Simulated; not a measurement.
# Y2As2O8, a composed functional: a self-consistent calculation at fixed positions

Program: an electronic-structure code (development build), plane waves with its own PAW datasets. The cell is a known structure type with other elements put in, then strained and with its atoms displaced. It was generated, and needn't be a real material.

## Input

Lengths are in Å, energies in eV and positions fractional. Keys for the starting density, mixing and convergence are left out.

```yaml
crystal:
  lattice:
    - [-3.480557, 3.522742, 2.998215]
    - [3.571669, -3.538714, 3.120674]
    - [3.40805, 3.466208, -3.01648]
  atoms:
    - { symbol: "Y", position: [0.878926, 0.134859, 0.766423] }
    - { symbol: "Y", position: [0.121612, 0.878149, 0.246513] }
    - { symbol: As, position: [0.640183, 0.379871, 0.257086] }
    - { symbol: As, position: [0.371781, 0.622913, 0.745304] }
    - { symbol: O, position: [0.644135, 0.21158, 0.431674] }
    - { symbol: O, position: [0.216221, 0.293366, 0.575673] }
    - { symbol: O, position: [0.294065, 0.228259, 0.075528] }
    - { symbol: O, position: [0.2091, 0.630882, 0.919864] }
    - { symbol: O, position: [0.367711, 0.794028, 0.587992] }
    - { symbol: O, position: [0.810972, 0.369204, 0.076863] }
    - { symbol: O, position: [0.732461, 0.808574, 0.945698] }
    - { symbol: O, position: [0.805004, 0.726811, 0.424409] }
kpoints:
  mp_grid: { grid: [4, 4, 4], shift: [0.5, 0.5, 0.5] }
magnetization:
  spin_polarized: false
scf:
  occupations: { method: gaussian, width: 0.0579 }
  lower_state_search: "off"
hamiltonian:
  pseudopotentials: { kind: paw }
  xc: { exchange: r2scan, correlation: pbesol }
basis:
  ecutwfc: 500
```

## Result

- Free energy: -22042.5308 eV per cell, -1836.8776 eV per atom (its zero depends on the PAW datasets)
- Energy extrapolated to zero smearing: -22042.5308 eV per cell
- Valence electrons: 100
- k-points at the start of the run: 32
- Spin: not polarised

Electrons near each atom are the smooth valence density's integral over a sphere (radii in Å: Y 1.40, As 1.40, O 0.95). The spheres may overlap, only waves up to 11 Å⁻¹ are summed, and the values aren't ionic charges.

| Atom | Electrons |
|---|---|
| Y 1 | 8.89 |
| Y 2 | 8.85 |
| As 3 | 17.98 |
| As 4 | 18.76 |
| O 5 | 5.98 |
| O 6 | 6.04 |
| O 7 | 5.95 |
| O 8 | 6.08 |
| O 9 | 6.08 |
| O 10 | 6.00 |
| O 11 | 5.92 |
| O 12 | 5.95 |

Long-wave Fourier components of the smooth valence density, as the integral over the cell of the density times exp(-iG·r), in electrons:

| h k l | d, Å | Re | Im |
|---|---|---|---|
| 1 -1 0 | 4.989 | -1.11 | 1.18 |
| 0 0 1 | 4.887 | 0.40 | 0.02 |
| 0 1 0 | 4.669 | -11.1 | -0.46 |
| 0 1 -1 | 4.613 | 10.6 | -0.01 |
| 1 0 0 | 4.592 | -7.79 | 0.57 |
| 1 0 -1 | 4.533 | -11.0 | 1.58 |
| 1 -1 1 | 3.494 | -40.6 | 0.62 |
| 1 -1 -1 | 3.488 | 41.3 | 2.40 |
| 1 1 -1 | 3.058 | 0.20 | -0.59 |
| 1 -2 0 | 2.832 | 16.1 | -0.83 |
| 1 -2 1 | 2.821 | 15.2 | 0.17 |
| 0 1 1 | 2.789 | -15.0 | -0.10 |
| 2 -1 0 | 2.781 | 17.4 | -1.92 |
| 1 0 1 | 2.774 | 19.3 | -0.85 |

This state isn't known to be the ground state.
